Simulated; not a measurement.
# Cu2Ag2Se2, a composed functional: a self-consistent calculation at fixed positions

Program: an electronic-structure code (development build), plane waves with its own PAW datasets. The cell is a known structure type with other elements put in, then strained and with its atoms displaced. It was generated, and needn't be a real material.

## Input

Lengths are in Å, energies in eV and positions fractional. Keys for the starting density, mixing and convergence are left out.

```yaml
crystal:
  lattice:
    - [2.095802, 3.444255, -0.073602]
    - [2.057017, -3.420464, 0.06302]
    - [0.02077, 0.164495, -8.054324]
  atoms:
    - { symbol: Cu, position: [0.469083, 0.619408, 0.756272] }
    - { symbol: Cu, position: [0.577988, 0.401573, 0.245411] }
    - { symbol: Ag, position: [0.950414, 0.019511, 0.521994] }
    - { symbol: Ag, position: [0.066118, 0.030495, 0.968384] }
    - { symbol: Se, position: [0.854831, 0.289188, 0.726192] }
    - { symbol: Se, position: [0.25172, 0.777716, 0.239941] }
kpoints:
  mp_grid: { grid: [5, 5, 3], shift: [0.0, 0.5, 0.5] }
magnetization:
  spin_polarized: false
scf:
  occupations: { method: gaussian, width: 0.0306 }
  lower_state_search: "off"
hamiltonian:
  pseudopotentials: { kind: paw }
  xc: { exchange: { slater: 0.52, pbe: 0.48 }, correlation: lyp }
basis:
  ecutwfc: 420
```

## Result

- Free energy: -38934.7331 eV per cell, -6489.1222 eV per atom (its zero depends on the PAW datasets)
- Energy extrapolated to zero smearing: -38934.7331 eV per cell
- Valence electrons: 108
- k-points at the start of the run: 38
- Spin: not polarised

Electrons near each atom are the smooth valence density's integral over a sphere (radii in Å: Cu 1.40, Ag 1.40, Se 1.40). The spheres may overlap, only waves up to 11 Å⁻¹ are summed, and the values aren't ionic charges.

| Atom | Electrons |
|---|---|
| Cu 1 | 18.76 |
| Cu 2 | 18.66 |
| Ag 3 | 18.41 |
| Ag 4 | 17.99 |
| Se 5 | 15.76 |
| Se 6 | 15.15 |

Long-wave Fourier components of the smooth valence density, as the integral over the cell of the density times exp(-iG·r), in electrons:

| h k l | d, Å | Re | Im |
|---|---|---|---|
| 0 0 1 | 8.049 | -0.21 | 5.80 |
| 0 0 2 | 4.025 | -28.9 | -3.31 |
| 1 0 0 | 3.570 | 4.37 | 0.42 |
| 0 1 0 | 3.535 | 2.73 | -2.65 |
| 1 -1 0 | 3.430 | 19.3 | 4.26 |
| 1 0 1 | 3.294 | -12.5 | -1.58 |
| 0 1 -1 | 3.257 | -4.38 | 0.70 |
| 1 0 -1 | 3.234 | 7.20 | -20.9 |
| 0 1 1 | 3.217 | 3.34 | 2.58 |
| 1 -1 1 | 3.202 | -29.9 | -1.89 |
| 1 -1 -1 | 3.111 | 33.7 | -16.0 |
| 1 0 2 | 2.705 | 44.8 | -3.44 |
| 0 0 3 | 2.683 | -1.32 | 12.1 |
| 0 1 -2 | 2.678 | 45.6 | -6.88 |

This state isn't known to be the ground state.
